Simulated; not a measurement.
# Se2, PBE: a self-consistent calculation at fixed positions

Program: an electronic-structure code (development build), plane waves with its own PAW datasets. The system is an isolated atom, molecule or cluster in a periodic box.

## Input

Lengths are in Å, energies in eV and positions fractional. Keys for the starting density, mixing and convergence are left out.

```yaml
crystal:
  lattice:
    - [6.803129, 0.0, 0.0]
    - [0.0, 9.537473, 0.0]
    - [0.0, 0.0, 9.337853]
  atoms:
    - { symbol: Se, position: [0.037489, 0.97624, 0.147479] }
    - { symbol: Se, position: [0.09332, 0.231714, 0.227844] }
kpoints:
  mp_grid: { grid: [1, 1, 1], shift: [0.0, 0.0, 0.0] }
magnetization:
  spin_polarized: false
scf:
  occupations: { method: fermi_dirac }
  lower_state_search: "off"
hamiltonian:
  pseudopotentials: { kind: paw }
  xc: pbe
basis:
  ecutwfc: 420
```

## Result

- Free energy: -10935.8043 eV per cell, -5467.9021 eV per atom (its zero depends on the PAW datasets)
- Energy extrapolated to zero smearing: -10935.6657 eV per cell
- Valence electrons: 32
- k-points at the start of the run: 1
- Spin: not polarised

Electrons near each atom are the smooth valence density's integral over a sphere (radii in Å: Se 1.40). The spheres may overlap, only waves up to 11 Å⁻¹ are summed, and the values aren't ionic charges.

| Atom | Electrons |
|---|---|
| Se 1 | 14.58 |
| Se 2 | 14.58 |

Long-wave Fourier components of the smooth valence density, as its integral over the cell times exp(-iG·r), in electrons:

| h k l | d, Å | Re | Im |
|---|---|---|---|
| 0 1 0 | 9.537 | 16.9 | -12.9 |
| 0 0 1 | 9.338 | 11.2 | -27.2 |
| 1 0 0 | 6.803 | 26.3 | -11.5 |
| 0 1 1 | 6.672 | -3.75 | -14.0 |
| 0 1 -1 | 6.672 | 21.5 | 12.4 |
| 1 1 0 | 5.538 | 7.63 | -13.8 |
| 1 -1 0 | 5.538 | 22.0 | 5.44 |
| 1 0 1 | 5.499 | -0.49 | -25.4 |
| 1 0 -1 | 5.499 | 20.0 | 19.3 |
| 0 2 0 | 4.769 | -0.21 | 0.77 |
| 1 1 1 | 4.764 | -5.65 | -7.09 |
| 1 1 -1 | 4.764 | 19.9 | 2.30 |
| 1 -1 1 | 4.764 | 14.7 | -20.0 |
| 1 -1 -1 | 4.764 | 2.55 | 16.9 |

This state isn't known to be the ground state.
